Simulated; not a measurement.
# Pb2F2Br2, r2SCAN: a self-consistent calculation at fixed positions

Program: an electronic-structure code (development build), plane waves with its own PAW datasets. The cell is a known structure type with other elements put in, then strained and with its atoms displaced. It was generated, and needn't be a real material.

## Input

Lengths are in Å, energies in eV and positions fractional. Keys for the starting density, mixing and convergence are left out.

```yaml
crystal:
  lattice:
    - [4.188368, 0.052909, 0.056422]
    - [0.052909, 4.309398, -0.062127]
    - [0.099295, -0.109335, 7.12929]
  atoms:
    - { symbol: Pb, position: [0.243548, 0.278426, 0.216064] }
    - { symbol: Pb, position: [0.780229, 0.762457, 0.799757] }
    - { symbol: F, position: [0.724213, 0.269852, 0.98012] }
    - { symbol: F, position: [0.270339, 0.672322, 0.995829] }
    - { symbol: Br, position: [0.290461, 0.233667, 0.623858] }
    - { symbol: Br, position: [0.750647, 0.708404, 0.372146] }
kpoints:
  mp_grid: { grid: [4, 4, 3], shift: [0.5, 0.5, 0.5] }
magnetization:
  spin_polarized: false
scf:
  occupations: { method: fermi_dirac }
  lower_state_search: "off"
hamiltonian:
  pseudopotentials: { kind: paw }
  xc: r2scan
basis:
  ecutwfc: 500
```

## Result

- Free energy: -31051.6910 eV per cell, -5175.2818 eV per atom (its zero depends on the PAW datasets)
- Energy extrapolated to zero smearing: -31051.6910 eV per cell
- Valence electrons: 56
- k-points at the start of the run: 24
- Spin: not polarised

Electrons near each atom are the smooth valence density's integral over a sphere (radii in Å: Pb 1.40, F 0.96, Br 1.40). The spheres may overlap, only waves up to 11 Å⁻¹ are summed, and the values aren't ionic charges.

| Atom | Electrons |
|---|---|
| Pb 1 | 11.78 |
| Pb 2 | 11.73 |
| F 3 | 6.70 |
| F 4 | 6.71 |
| Br 5 | 6.14 |
| Br 6 | 6.14 |

Long-wave Fourier components of the smooth valence density, as its integral over the cell times exp(-iG·r), in electrons:

| h k l | d, Å | Re | Im |
|---|---|---|---|
| 0 0 1 | 7.125 | 11.3 | 0.62 |
| 0 1 0 | 4.307 | -5.42 | -0.76 |
| 1 0 0 | 4.186 | -0.69 | -0.08 |
| 0 1 -1 | 3.736 | 7.63 | -2.63 |
| 1 0 1 | 3.654 | -12.4 | 1.10 |
| 0 1 1 | 3.637 | -14.0 | 3.37 |
| 1 0 -1 | 3.566 | 11.3 | 0.31 |
| 0 0 2 | 3.562 | -3.26 | 3.23 |
| 1 1 0 | 3.041 | -9.80 | 4.85 |
| 1 -1 0 | 2.964 | 10.1 | 0.61 |
| 1 1 -1 | 2.798 | 11.9 | 1.85 |
| 1 1 1 | 2.796 | 8.53 | 4.17 |
| 0 1 -2 | 2.787 | 8.14 | 0.45 |
| 1 -1 1 | 2.777 | -6.79 | 1.83 |

This state isn't known to be the ground state.
